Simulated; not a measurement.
# Cr2Sb2, a composed functional: a self-consistent calculation at fixed positions

Program: an electronic-structure code (development build), plane waves with its own PAW datasets. The cell is a slab in vacuum. It was generated, and needn't be a real material.

## Input

Lengths are in Å, energies in eV and positions fractional. Keys for the starting density, mixing and convergence are left out.

```yaml
crystal:
  lattice:
    - [4.229199, 0.0, 0.0]
    - [0.115259, 5.333746, 0.0]
    - [0.0, 0.0, 19.61471886]
  atoms:
    - { symbol: Cr, position: [0.279071, 0.988531, 0.50434909] }
    - { symbol: Cr, position: [0.232622, 0.456351, 0.49228688] }
    - { symbol: Sb, position: [0.727239, 0.190503, 0.56665196] }
    - { symbol: Sb, position: [0.715618, 0.714429, 0.43334804] }
kpoints:
  mp_grid: { grid: [4, 4, 1], shift: [0.0, 0.0, 0.0] }
magnetization:
  spin_polarized: false
scf:
  occupations: { method: gaussian, width: 0.0294 }
  lower_state_search: "off"
hamiltonian:
  pseudopotentials: { kind: paw }
  xc: { exchange: r2scan, correlation: pbe }
efield:
  axis: 3
  dipole_correction: true
basis:
  ecutwfc: 500
```

## Result

- Free energy: -19755.1922 eV per cell, -4938.7980 eV per atom (its zero depends on the PAW datasets)
- Energy extrapolated to zero smearing: -19755.1905 eV per cell
- Valence electrons: 58
- k-points at the start of the run: 10
- Spin: not polarised

Electrons near each atom are the smooth valence density's integral over a sphere (radii in Å: Cr 1.40, Sb 1.40). The spheres may overlap, only waves up to 11 Å⁻¹ are summed, and the values aren't ionic charges.

| Atom | Electrons |
|---|---|
| Cr 1 | 13.15 |
| Cr 2 | 13.00 |
| Sb 3 | 13.09 |
| Sb 4 | 13.06 |

Long-wave Fourier components of the smooth valence density, as the integral over the cell of the density times exp(-iG·r), in electrons:

| h k l | d, Å | Re | Im |
|---|---|---|---|
| 0 0 1 | 19.615 | -54.6 | -0.29 |
| 0 0 2 | 9.807 | 45.5 | 0.57 |
| 0 0 3 | 6.538 | -33.2 | -0.80 |
| 0 1 0 | 5.334 | 2.22 | -1.90 |
| 0 1 1 | 5.147 | 7.19 | 5.71 |
| 0 1 -1 | 5.147 | -11.3 | -1.86 |
| 0 0 4 | 4.904 | 20.8 | 0.99 |
| 0 1 2 | 4.686 | -14.6 | -8.81 |
| 0 1 -2 | 4.686 | 17.8 | 4.83 |
| 1 0 0 | 4.228 | -4.92 | -0.06 |
| 1 0 1 | 4.133 | 4.24 | 2.17 |
| 1 0 -1 | 4.133 | 4.82 | 1.77 |
| 0 1 3 | 4.133 | 18.5 | 10.7 |
| 0 1 -3 | 4.133 | -20.5 | -6.54 |

This state isn't known to be the ground state. Spin polarisation was switched off, and a magnetic state may lie much lower.
